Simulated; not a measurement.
# Cu2PrRu2, PBE: a self-consistent calculation at fixed positions

Program: an electronic-structure code (development build), plane waves with its own PAW datasets. The cell is a known structure type with other elements put in, at an estimated volume. It was generated, and needn't be a real material.

## Input

Lengths are in Å, energies in eV and positions fractional. Keys for the starting density, mixing and convergence are left out.

```yaml
crystal:
  lattice:
    - [1.914546, 3.31609, 0.0]
    - [-1.914546, 3.31609, 0.0]
    - [0.0, 0.0, 6.339381]
  atoms:
    - { symbol: Cu, position: [0.3333, 0.3334, 0.37649] }
    - { symbol: Cu, position: [0.6667, 0.6666, 0.62351] }
    - { symbol: Pr, position: [0.0, 0.0, 0.0] }
    - { symbol: Ru, position: [0.3333, 0.3334, 0.7463] }
    - { symbol: Ru, position: [0.6667, 0.6666, 0.2537] }
kpoints:
  mp_grid: { grid: [5, 5, 3], shift: [0.0, 0.0, 0.5] }
magnetization:
  spin_polarized: false
scf:
  occupations: { method: fermi_dirac }
  lower_state_search: "off"
hamiltonian:
  pseudopotentials: { kind: paw }
  xc: pbe
basis:
  ecutwfc: 420
```

## Result

- Free energy: -31938.8831 eV per cell, -6387.7766 eV per atom (its zero depends on the PAW datasets)
- Energy extrapolated to zero smearing: -31938.7529 eV per cell
- Valence electrons: 83
- k-points at the start of the run: 24
- Spin: not polarised

Electrons near each atom are the smooth valence density's integral over a sphere (radii in Å: Cu 1.40, Pr 1.40, Ru 1.40). The spheres may overlap, only waves up to 11 Å⁻¹ are summed, and the values aren't ionic charges.

| Atom | Electrons |
|---|---|
| Cu 1 | 19.13 |
| Cu 2 | 19.13 |
| Pr 3 | 10.83 |
| Ru 4 | 15.47 |
| Ru 5 | 15.47 |

Long-wave Fourier components of the smooth valence density, as its integral over the cell times exp(-iG·r), in electrons:

| h k l | d, Å | Re | Im |
|---|---|---|---|
| 0 0 1 | 6.339 | -15.5 | 0.00 |
| 0 1 0 | 3.316 | -19.3 | 0.00 |
| 1 0 0 | 3.316 | -19.3 | 0.00 |
| 1 1 0 | 3.316 | -19.3 | 0.00 |
| 0 0 2 | 3.170 | -13.7 | 0.00 |
| 0 1 1 | 2.938 | 14.8 | 0.00 |
| 0 1 -1 | 2.938 | 16.9 | 0.00 |
| 1 0 1 | 2.938 | 14.8 | 0.00 |
| 1 0 -1 | 2.938 | 16.8 | 0.00 |
| 1 1 1 | 2.938 | 16.8 | 0.00 |
| 1 1 -1 | 2.938 | 14.8 | 0.00 |
| 0 1 2 | 2.291 | 31.4 | 0.00 |
| 0 1 -2 | 2.291 | -10.8 | 0.00 |
| 1 0 2 | 2.291 | 31.4 | 0.00 |

This state isn't known to be the ground state.
